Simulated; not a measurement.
# AlTm, a composed functional: a self-consistent calculation at fixed positions

Program: an electronic-structure code (development build), plane waves with its own PAW datasets. The system is an isolated atom, molecule or cluster in a periodic box.

## Input

Lengths are in Å, energies in eV and positions fractional. Keys for the starting density, mixing and convergence are left out.

```yaml
crystal:
  lattice:
    - [11.505091, 0.0, 0.0]
    - [0.0, 11.79965, 0.0]
    - [0.0, 0.0, 13.456632]
  atoms:
    - { symbol: Al, position: [0.428671, 0.362721, 0.754851] }
    - { symbol: Tm, position: [0.636598, 0.265212, 0.906684] }
kpoints:
  mp_grid: { grid: [1, 1, 1], shift: [0.0, 0.0, 0.0] }
magnetization:
  spin_polarized: false
scf:
  occupations: { method: fermi_dirac }
  lower_state_search: "off"
hamiltonian:
  pseudopotentials: { kind: paw }
  xc: { exchange: { rpbe: 0.45, b88: 0.55 }, correlation: lda }
basis:
  ecutwfc: 420
```

## Result

- Free energy: -13566.3985 eV per cell, -6783.1993 eV per atom (its zero depends on the PAW datasets)
- Energy extrapolated to zero smearing: -13566.1269 eV per cell
- Valence electrons: 26
- k-points at the start of the run: 1
- Spin: not polarised

Electrons near each atom are the smooth valence density's integral over a sphere (radii in Å: Al 1.40, Tm 1.40). The spheres may overlap, only waves up to 11 Å⁻¹ are summed, and the values aren't ionic charges.

| Atom | Electrons |
|---|---|
| Al 1 | 1.60 |
| Tm 2 | 20.81 |

Long-wave Fourier components of the smooth valence density, as its integral over the cell times exp(-iG·r), in electrons:

| h k l | d, Å | Re | Im |
|---|---|---|---|
| 0 0 1 | 13.457 | 18.6 | 15.2 |
| 0 1 0 | 11.800 | -3.91 | -24.1 |
| 1 0 0 | 11.505 | -16.9 | 15.5 |
| 0 1 1 | 8.872 | 12.0 | -20.7 |
| 0 1 -1 | 8.872 | -15.6 | -15.2 |
| 1 0 1 | 8.745 | -19.7 | 3.45 |
| 1 0 -1 | 8.745 | -3.87 | 23.6 |
| 1 1 0 | 8.238 | 18.1 | 14.7 |
| 1 -1 0 | 8.238 | -12.5 | -16.5 |
| 1 1 1 | 7.026 | 5.37 | 20.2 |
| 1 1 -1 | 7.026 | 23.1 | 0.14 |
| 1 -1 1 | 7.026 | -2.63 | -18.6 |
| 1 -1 -1 | 7.026 | -21.2 | -6.66 |
| 0 0 2 | 6.728 | 5.89 | 19.3 |

This state isn't known to be the ground state.
